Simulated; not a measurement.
# Hg8F15Cl, a composed functional: a self-consistent calculation at fixed positions

Program: an electronic-structure code (development build), plane waves with its own PAW datasets. The cell is a crystal's, with a point defect. It was generated, and needn't be a real material.

## Input

Lengths are in Å, energies in eV and positions fractional. Keys for the starting density, mixing and convergence are left out.

```yaml
crystal:
  lattice:
    - [-2.757394, 5.453539, 2.796224]
    - [5.619418, 0.044433, 5.608211]
    - [5.720918, 5.585138, -0.057068]
  atoms:
    - { symbol: Hg, position: [0.013593, 0.013199, 0.997772] }
    - { symbol: Hg, position: [0.992757, 0.003007, 0.496569] }
    - { symbol: Hg, position: [0.00138, 0.498716, 0.000729] }
    - { symbol: Hg, position: [0.00909, 0.503613, 0.490253] }
    - { symbol: Hg, position: [0.499362, 0.752384, 0.007822] }
    - { symbol: Hg, position: [0.493886, 0.741434, 0.500232] }
    - { symbol: Hg, position: [0.500815, 0.244482, 0.994622] }
    - { symbol: Hg, position: [0.494412, 0.263906, 0.491271] }
    - { symbol: F, position: [0.110414, 0.183623, 0.128065] }
    - { symbol: F, position: [0.124899, 0.189371, 0.623355] }
    - { symbol: F, position: [0.114922, 0.698745, 0.129936] }
    - { symbol: F, position: [0.117963, 0.685421, 0.624078] }
    - { symbol: F, position: [0.634113, 0.939587, 0.123308] }
    - { symbol: F, position: [0.634147, 0.938616, 0.617452] }
    - { symbol: F, position: [0.621141, 0.441592, 0.115641] }
    - { symbol: F, position: [0.618704, 0.434712, 0.626682] }
    - { symbol: Cl, position: [0.379923, 0.561724, 0.372854] }
    - { symbol: F, position: [0.371883, 0.577904, 0.876582] }
    - { symbol: F, position: [0.392942, 0.052754, 0.376796] }
    - { symbol: F, position: [0.375963, 0.07475, 0.863134] }
    - { symbol: F, position: [0.874518, 0.3017, 0.374721] }
    - { symbol: F, position: [0.866645, 0.297842, 0.881162] }
    - { symbol: F, position: [0.875935, 0.806712, 0.380513] }
    - { symbol: F, position: [0.887109, 0.815375, 0.868577] }
kpoints:
  mp_grid: { grid: [3, 3, 3], shift: [0.0, 0.5, 0.5] }
magnetization:
  spin_polarized: false
scf:
  occupations: { method: fermi_dirac, width: 0.016 }
  lower_state_search: "off"
hamiltonian:
  pseudopotentials: { kind: paw }
  xc: { exchange: r2scan, correlation: pbesol }
basis:
  ecutwfc: 500
```

## Result

- Free energy: -123985.0623 eV per cell, -5166.0443 eV per atom (its zero depends on the PAW datasets)
- Energy extrapolated to zero smearing: -123985.0623 eV per cell
- Valence electrons: 272
- k-points at the start of the run: 14
- Spin: not polarised

Electrons near each atom are the smooth valence density's integral over a sphere (radii in Å: Hg 1.40, F 0.96, Cl 1.28). The spheres may overlap, only waves up to 11 Å⁻¹ are summed, and the values aren't ionic charges.

| Atom | Electrons |
|---|---|
| Hg 1 | 18.29 |
| Hg 2 | 18.25 |
| Hg 3 | 18.21 |
| Hg 4 | 18.35 |
| Hg 5 | 18.32 |
| Hg 6 | 18.37 |
| Hg 7 | 18.22 |
| Hg 8 | 18.41 |
| F 9 | 6.71 |
| F 10 | 6.71 |
| F 11 | 6.71 |
| F 12 | 6.71 |
| F 13 | 6.71 |
| F 14 | 6.69 |
| F 15 | 6.70 |
| F 16 | 6.72 |
| Cl 17 | 6.61 |
| F 18 | 6.69 |
| F 19 | 6.69 |
| F 20 | 6.71 |
| F 21 | 6.70 |
| F 22 | 6.71 |
| F 23 | 6.70 |
| F 24 | 6.69 |

Long-wave Fourier components of the smooth valence density, as its integral over the cell times exp(-iG·r), in electrons:

| h k l | d, Å | Re | Im |
|---|---|---|---|
| 0 1 1 | 6.817 | 3.42 | -1.33 |
| 0 1 0 | 6.769 | 0.54 | -1.47 |
| 0 0 1 | 6.563 | -0.13 | -1.71 |
| 1 0 0 | 6.392 | 1.20 | -0.88 |
| 1 0 1 | 5.506 | 1.46 | -1.11 |
| 1 1 1 | 5.101 | -1.41 | -3.54 |
| 1 -1 0 | 5.054 | 1.08 | 1.48 |
| 1 1 0 | 4.325 | 2.60 | 0.59 |
| 1 -1 -1 | 4.322 | -3.26 | -2.68 |
| 1 0 -1 | 4.003 | -1.59 | 0.47 |
| 0 2 1 | 3.969 | 1.26 | -4.42 |
| 0 1 2 | 3.845 | 2.60 | -0.26 |
| 0 1 -1 | 3.819 | 0.83 | -1.30 |
| 1 1 2 | 3.784 | -1.31 | -2.47 |

This state isn't known to be the ground state.
